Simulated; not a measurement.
# Br2, a composed functional: a self-consistent calculation at fixed positions

Program: an electronic-structure code (development build), plane waves with its own PAW datasets. The system is an isolated atom, molecule or cluster in a periodic box.

## Input

Lengths are in Å, energies in eV and positions fractional. Keys for the starting density, mixing and convergence are left out.

```yaml
crystal:
  lattice:
    - [10.792845, 0.0, 0.0]
    - [0.0, 11.536612, 0.0]
    - [0.0, 0.0, 11.450134]
  atoms:
    - { symbol: Br, position: [0.926739, 0.401918, 0.740941] }
    - { symbol: Br, position: [0.908632, 0.529488, 0.511414] }
kpoints:
  mp_grid: { grid: [1, 1, 1], shift: [0.0, 0.0, 0.0] }
magnetization:
  spin_polarized: false
scf:
  occupations: { method: fermi_dirac }
  lower_state_search: "off"
hamiltonian:
  pseudopotentials: { kind: paw }
  xc: { exchange: pbe, correlation: vwn5 }
basis:
  ecutwfc: 420
```

## Result

- Free energy: -5645.5799 eV per cell, -2822.7899 eV per atom (its zero depends on the PAW datasets)
- Energy extrapolated to zero smearing: -5645.4896 eV per cell
- Valence electrons: 14
- k-points at the start of the run: 1
- Spin: not polarised

Electrons near each atom are the smooth valence density's integral over a sphere (radii in Å: Br 1.40). The spheres may overlap, only waves up to 11 Å⁻¹ are summed, and the values aren't ionic charges.

| Atom | Electrons |
|---|---|
| Br 1 | 5.71 |
| Br 2 | 5.71 |

Long-wave Fourier components of the smooth valence density, as its integral over the cell times exp(-iG·r), in electrons:

| h k l | d, Å | Re | Im |
|---|---|---|---|
| 0 1 0 | 11.537 | -11.8 | -2.58 |
| 0 0 1 | 11.450 | -6.96 | 7.06 |
| 1 0 0 | 10.793 | 11.3 | 6.40 |
| 0 1 1 | 8.127 | 9.75 | -6.35 |
| 0 1 -1 | 8.127 | 2.91 | 4.61 |
| 1 1 0 | 7.881 | -8.51 | -7.66 |
| 1 -1 0 | 7.881 | -10.4 | -3.25 |
| 1 0 1 | 7.854 | -8.40 | 2.38 |
| 1 0 -1 | 7.854 | -2.48 | -9.29 |
| 1 1 1 | 6.492 | 10.6 | -0.64 |
| 1 1 -1 | 6.492 | 0.26 | 5.62 |
| 1 -1 1 | 6.492 | 3.94 | -2.11 |
| 1 -1 -1 | 6.492 | 5.03 | 9.75 |
| 0 2 0 | 5.768 | 6.87 | 3.16 |

This state isn't known to be the ground state.
